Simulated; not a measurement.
# Cu2S, HSE06: a self-consistent calculation at fixed positions

Program: an electronic-structure code (development build), plane waves with its own PAW datasets. The cell is a known structure type with other elements put in, at an estimated volume. It was generated, and needn't be a real material.

## Input

Lengths are in Å, energies in eV and positions fractional. Keys for the starting density, mixing and convergence are left out.

```yaml
crystal:
  lattice:
    - [0.0, 2.82976042, 2.82976042]
    - [2.82976042, 0.0, 2.82976042]
    - [2.82976042, 2.82976042, 0.0]
  atoms:
    - { symbol: Cu, position: [0.25, 0.25, 0.25], spin: 1.0 }
    - { symbol: Cu, position: [0.5, 0.5, 0.5], spin: 1.0 }
    - { symbol: S, position: [0.0, 0.0, 0.0] }
kpoints:
  mp_grid: { grid: [3, 3, 3], shift: [0, 0, 0] }
magnetization:
  spin_polarized: true
scf:
  occupations: { method: fermi_dirac, width: 0.1328 }
hamiltonian:
  pseudopotentials: { kind: paw }
  xc: hse06
basis:
  ecutwfc: 420
```

## Result

The hybrid ran on the mesh above. Its free energy and density were then corrected to a 6×6×6 mesh, by adding the change that a PBE run showed between the two meshes.

- Free energy: -14151.0385 eV per cell, -4717.0128 eV per atom (its zero depends on the PAW datasets)
- Valence electrons: 44
- k-points at the start of the run: 4
- Spin: collinear, with every site's spin moment under 0.01 μB

Electrons near each atom are the smooth valence density's integral over a sphere (radii in Å: Cu 1.40, S 1.32). The spheres may overlap, only waves up to 11 Å⁻¹ are summed, and the values aren't ionic charges.

| Atom | Electrons |
|---|---|
| Cu 1 | 18.67 |
| Cu 2 | 18.32 |
| S 3 | 5.31 |

Long-wave Fourier components of the smooth valence density, as its integral over the cell times exp(-iG·r), in electrons:

| h k l | d, Å | Re | Im |
|---|---|---|---|
| 0 1 0 | 3.268 | -12.2 | -15.1 |
| 1 0 0 | 3.268 | -12.2 | -15.1 |
| 0 0 1 | 3.268 | -12.2 | -15.1 |
| 1 1 1 | 3.268 | -12.2 | 15.1 |
| 0 1 1 | 2.830 | 2.34 | 0.00 |
| 1 0 1 | 2.830 | 2.34 | 0.00 |
| 1 1 0 | 2.830 | 2.34 | 0.00 |
| 0 1 -1 | 2.001 | 23.7 | 0.00 |
| 1 0 -1 | 2.001 | 23.7 | 0.00 |
| 1 1 2 | 2.001 | 23.7 | 0.00 |
| 1 2 1 | 2.001 | 23.7 | 0.00 |
| 1 -1 0 | 2.001 | 23.7 | 0.00 |
| 2 1 1 | 2.001 | 23.7 | 0.00 |
| 0 1 2 | 1.706 | -9.80 | 9.93 |

This state isn't known to be the ground state.
